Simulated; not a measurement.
# C3PrCr, PBE: a self-consistent calculation at fixed positions

Program: an electronic-structure code (development build), plane waves with its own PAW datasets. The cell is a known structure type with other elements put in, then strained and with its atoms displaced. It was generated, and needn't be a real material.

## Input

Lengths are in Å, energies in eV and positions fractional. Keys for the starting density, mixing and convergence are left out.

```yaml
crystal:
  lattice:
    - [3.828488, 0.003627, 0.013789]
    - [0.003627, 3.832511, 0.00629]
    - [0.013789, 0.00629, 3.839429]
  atoms:
    - { symbol: C, position: [0.580809, 0.434544, 0.026013] }
    - { symbol: C, position: [0.99889, 0.501731, 0.526041] }
    - { symbol: C, position: [0.543496, 0.067751, 0.422878] }
    - { symbol: Pr, position: [0.00619, 0.008731, 0.049741] }
    - { symbol: Cr, position: [0.522906, 0.559731, 0.495545] }
kpoints:
  mp_grid: { grid: [5, 5, 5], shift: [0.0, 0.0, 0.5] }
magnetization:
  spin_polarized: false
scf:
  occupations: { method: fermi_dirac }
  lower_state_search: "off"
hamiltonian:
  pseudopotentials: { kind: paw }
  xc: pbe
basis:
  ecutwfc: 420
```

## Result

- Free energy: -11061.6324 eV per cell, -2212.3265 eV per atom (its zero depends on the PAW datasets)
- Energy extrapolated to zero smearing: -11061.5251 eV per cell
- Valence electrons: 39
- k-points at the start of the run: 63
- Spin: not polarised

Electrons near each atom are the smooth valence density's integral over a sphere (radii in Å: C 1.06, Pr 1.40, Cr 1.40). The spheres may overlap, only waves up to 11 Å⁻¹ are summed, and the values aren't ionic charges.

| Atom | Electrons |
|---|---|
| C 1 | 3.75 |
| C 2 | 3.74 |
| C 3 | 3.81 |
| Pr 4 | 10.69 |
| Cr 5 | 14.98 |

Long-wave Fourier components of the smooth valence density, as its integral over the cell times exp(-iG·r), in electrons:

| h k l | d, Å | Re | Im |
|---|---|---|---|
| 0 0 1 | 3.839 | -6.17 | -4.01 |
| 0 1 0 | 3.833 | -5.39 | 1.26 |
| 1 0 0 | 3.828 | -5.55 | 3.48 |
| 1 0 1 | 2.721 | 11.5 | -0.59 |
| 0 1 1 | 2.717 | 10.7 | -5.76 |
| 1 1 0 | 2.711 | 10.7 | -3.61 |
| 0 1 -1 | 2.708 | 11.6 | -1.40 |
| 1 -1 0 | 2.706 | 10.3 | 0.13 |
| 1 0 -1 | 2.701 | 10.6 | -1.23 |
| 1 1 1 | 2.222 | 0.82 | 1.23 |
| 1 -1 1 | 2.215 | -0.70 | -3.38 |
| 1 -1 -1 | 2.209 | -0.40 | -1.61 |
| 1 1 -1 | 2.207 | 0.39 | 3.42 |
| 0 0 2 | 1.920 | 10.5 | -0.59 |

This state isn't known to be the ground state.
